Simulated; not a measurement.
# ZnSO6La2, r2SCAN: a self-consistent calculation at fixed positions

Program: an electronic-structure code (development build), plane waves with its own PAW datasets. The cell is a known structure type with other elements put in, at an estimated volume, with no exact symmetry. It was generated, and needn't be a real material.

## Input

Lengths are in Å, energies in eV and positions fractional. Keys for the starting density, mixing and convergence are left out.

```yaml
crystal:
  lattice:
    - [-0.02170567, 4.1485666, 4.07507901]
    - [4.119898, -0.00318908, 4.05656242]
    - [4.10575008, 4.1159021, 0.01095783]
  atoms:
    - { symbol: Zn, position: [0.506392, 0.486496, 0.50209] }
    - { symbol: S, position: [0.0031, 0.994964, 0.001803] }
    - { symbol: O, position: [0.729126, 0.271378, 0.27539] }
    - { symbol: O, position: [0.277155, 0.736447, 0.27153] }
    - { symbol: O, position: [0.275574, 0.727645, 0.723619] }
    - { symbol: O, position: [0.727719, 0.283154, 0.723382] }
    - { symbol: O, position: [0.268289, 0.284783, 0.724706] }
    - { symbol: O, position: [0.725718, 0.71413, 0.285971] }
    - { symbol: La, position: [0.249595, 0.241838, 0.254588] }
    - { symbol: La, position: [0.732064, 0.741383, 0.758374] }
kpoints:
  mp_grid: { grid: [4, 4, 4], shift: [0.0, 0.0, 0.0] }
magnetization:
  spin_polarized: false
scf:
  occupations: { method: tetrahedron }
  lower_state_search: "off"
hamiltonian:
  pseudopotentials: { kind: paw }
  xc: r2scan
basis:
  ecutwfc: 500
```

## Result

- Free energy: -20173.5017 eV per cell, -2017.3502 eV per atom (its zero depends on the PAW datasets)
- Valence electrons: 76
- k-points at the start of the run: 36
- Spin: not polarised

Electrons near each atom are the smooth valence density's integral over a sphere (radii in Å: Zn 1.40, S 1.32, O 0.95, La 1.40). The spheres may overlap, only waves up to 11 Å⁻¹ are summed, and the values aren't ionic charges.

| Atom | Electrons |
|---|---|
| Zn 1 | 13.56 |
| S 2 | 4.81 |
| O 3 | 5.63 |
| O 4 | 5.59 |
| O 5 | 5.59 |
| O 6 | 5.62 |
| O 7 | 5.63 |
| O 8 | 5.62 |
| La 9 | 7.91 |
| La 10 | 7.92 |

Long-wave Fourier components of the smooth valence density, as its integral over the cell times exp(-iG·r), in electrons:

| h k l | d, Å | Re | Im |
|---|---|---|---|
| 1 0 0 | 4.769 | -11.4 | 0.32 |
| 0 1 0 | 4.740 | -11.4 | -0.65 |
| 1 1 1 | 4.736 | -10.5 | -0.13 |
| 0 0 1 | 4.719 | -11.3 | 0.12 |
| 1 0 1 | 4.134 | 12.2 | -1.11 |
| 0 1 1 | 4.124 | 12.1 | -0.25 |
| 1 1 0 | 4.060 | 12.4 | -1.99 |
| 1 -1 0 | 2.932 | 9.78 | -1.22 |
| 2 1 1 | 2.907 | 9.74 | 1.24 |
| 1 1 2 | 2.907 | 9.84 | 0.39 |
| 1 0 -1 | 2.896 | 9.77 | -0.07 |
| 1 2 1 | 2.891 | 9.73 | 0.99 |
| 0 1 -1 | 2.886 | 9.96 | 1.96 |
| 2 0 1 | 2.499 | -3.39 | 0.64 |

This state isn't known to be the ground state.
